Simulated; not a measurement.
# Se4Mn2, r2SCAN0: a self-consistent calculation at fixed positions

Program: an electronic-structure code (development build), plane waves with its own PAW datasets. The cell is a known structure type with other elements put in, at an estimated volume. It was generated, and needn't be a real material.

## Input

Lengths are in Å, energies in eV and positions fractional. Keys for the starting density, mixing and convergence are left out.

```yaml
crystal:
  lattice:
    - [1.60723681, 2.78381327, 0.0]
    - [-1.60723681, 2.78381327, 0.0]
    - [0.0, 0.0, 12.61152674]
  atoms:
    - { symbol: Se, position: [0.3333, 0.3334, 0.625] }
    - { symbol: Se, position: [0.6666, 0.6667, 0.125] }
    - { symbol: Se, position: [0.3333, 0.3334, 0.875] }
    - { symbol: Se, position: [0.6667, 0.6667, 0.375] }
    - { symbol: Mn, position: [0.3333, 0.3334, 0.25], spin: 4.5 }
    - { symbol: Mn, position: [0.6666, 0.6667, 0.75], spin: 4.5 }
kpoints:
  mp_grid: { grid: [4, 4, 1], shift: [0, 0, 0] }
magnetization:
  spin_polarized: true
scf:
  occupations: { method: fermi_dirac }
hamiltonian:
  pseudopotentials: { kind: paw }
  xc: r2scan0
basis:
  ecutwfc: 500
```

## Result

The hybrid ran on the mesh above. Its free energy and density were then corrected to a 6×6×2 mesh, by adding the change that an r2SCAN run showed between the two meshes.

- Free energy: -29716.4030 eV per cell, -4952.7338 eV per atom (its zero depends on the PAW datasets)
- Valence electrons: 94
- k-points at the start of the run: 10
- Spin: collinear
- Total spin moment of the cell: about 6.0 μB

Electrons near each atom are the smooth valence density's integral over a sphere (radii in Å: Se 1.40, Mn 1.40). The spheres may overlap, only waves up to 11 Å⁻¹ are summed, and the values aren't ionic charges. The spin moments are the program's own, from other spheres that don't overlap.

| Atom | Electrons | Spin moment, μB |
|---|---|---|
| Se 1 | 15.13 | -0.35 |
| Se 2 | 15.13 | -0.35 |
| Se 3 | 15.13 | -0.35 |
| Se 4 | 15.13 | -0.35 |
| Mn 5 | 14.65 | 3.72 |
| Mn 6 | 14.65 | 3.72 |

Long-wave Fourier components of the smooth valence density, as the integral over the cell of the density times exp(-iG·r), in electrons:

| h k l | d, Å | Re | Im |
|---|---|---|---|
| 0 0 2 | 6.306 | -27.0 | 0.00 |
| 0 0 4 | 3.153 | -23.7 | 0.00 |
| 1 0 0 | 2.784 | -30.6 | -0.01 |
| 0 1 0 | 2.784 | -30.6 | 0.01 |
| 1 1 0 | 2.784 | -30.6 | 0.00 |
| 1 0 1 | 2.718 | 8.09 | 0.00 |
| 1 0 -1 | 2.718 | -8.09 | 0.00 |
| 0 1 1 | 2.718 | 8.09 | 0.00 |
| 0 1 -1 | 2.718 | -8.09 | 0.00 |
| 1 1 1 | 2.718 | -8.09 | 0.00 |
| 1 1 -1 | 2.718 | 8.10 | -0.01 |
| 1 0 2 | 2.547 | 9.35 | 0.01 |
| 1 0 -2 | 2.547 | 9.35 | 0.00 |
| 0 1 2 | 2.547 | 9.35 | 0.00 |

This state isn't known to be the ground state. The atoms' spin moments are those before the correction to the finer mesh.
